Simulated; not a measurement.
# Br4Au4, r2SCAN: a self-consistent calculation at fixed positions

Program: an electronic-structure code (development build), plane waves with its own PAW datasets. The cell is strained, with displaced atoms. It was generated, and needn't be a real material.

## Input

Lengths are in Å, energies in eV and positions fractional. Keys for the starting density, mixing and convergence are left out.

```yaml
crystal:
  lattice:
    - [4.125798, 0.035749, 0.095351]
    - [0.035749, 4.448083, 0.169057]
    - [0.269585, 0.477972, 12.253065]
  atoms:
    - { symbol: Br, position: [0.243921, 0.322028, 0.151237] }
    - { symbol: Br, position: [0.231771, 0.23743, 0.648596] }
    - { symbol: Br, position: [0.781968, 0.689172, 0.340412] }
    - { symbol: Br, position: [0.765828, 0.794491, 0.827644] }
    - { symbol: Au, position: [0.940309, 0.060135, 0.992937] }
    - { symbol: Au, position: [0.562384, 0.023401, 0.487602] }
    - { symbol: Au, position: [0.541801, 0.510672, 0.015421] }
    - { symbol: Au, position: [0.944551, 0.531886, 0.504377] }
kpoints:
  mp_grid: { grid: [5, 4, 2], shift: [0.5, 0.0, 0.5] }
magnetization:
  spin_polarized: false
scf:
  occupations: { method: fermi_dirac, width: 0.1091 }
  lower_state_search: "off"
hamiltonian:
  pseudopotentials: { kind: paw }
  xc: r2scan
basis:
  ecutwfc: 500
```

## Result

- Free energy: -63824.7320 eV per cell, -7978.0915 eV per atom (its zero depends on the PAW datasets)
- Energy extrapolated to zero smearing: -63824.7319 eV per cell
- Valence electrons: 104
- k-points at the start of the run: 20
- Spin: not polarised

Electrons near each atom are the smooth valence density's integral over a sphere (radii in Å: Br 1.40, Au 1.40). The spheres may overlap, only waves up to 11 Å⁻¹ are summed, and the values aren't ionic charges.

| Atom | Electrons |
|---|---|
| Br 1 | 6.42 |
| Br 2 | 6.13 |
| Br 3 | 6.37 |
| Br 4 | 6.04 |
| Au 5 | 17.77 |
| Au 6 | 17.80 |
| Au 7 | 18.08 |
| Au 8 | 18.09 |

Long-wave Fourier components of the smooth valence density, as its integral over the cell times exp(-iG·r), in electrons:

| h k l | d, Å | Re | Im |
|---|---|---|---|
| 0 0 1 | 12.217 | -0.60 | -1.65 |
| 0 0 2 | 6.109 | 57.2 | -0.97 |
| 0 1 0 | 4.438 | -2.93 | -3.73 |
| 0 1 1 | 4.277 | -0.80 | -0.30 |
| 1 0 0 | 4.122 | 1.63 | 19.4 |
| 0 1 -1 | 4.072 | -1.00 | -9.69 |
| 0 0 3 | 4.072 | -0.42 | -5.22 |
| 1 0 1 | 3.959 | -0.97 | 1.63 |
| 1 0 -1 | 3.855 | -1.24 | -4.75 |
| 0 1 2 | 3.728 | -12.5 | 2.69 |
| 1 0 2 | 3.489 | -13.7 | 17.8 |
| 0 1 -2 | 3.467 | 10.9 | -11.6 |
| 1 0 -2 | 3.349 | 11.9 | 14.6 |
| 0 1 3 | 3.122 | 0.41 | -2.92 |

This state isn't known to be the ground state.
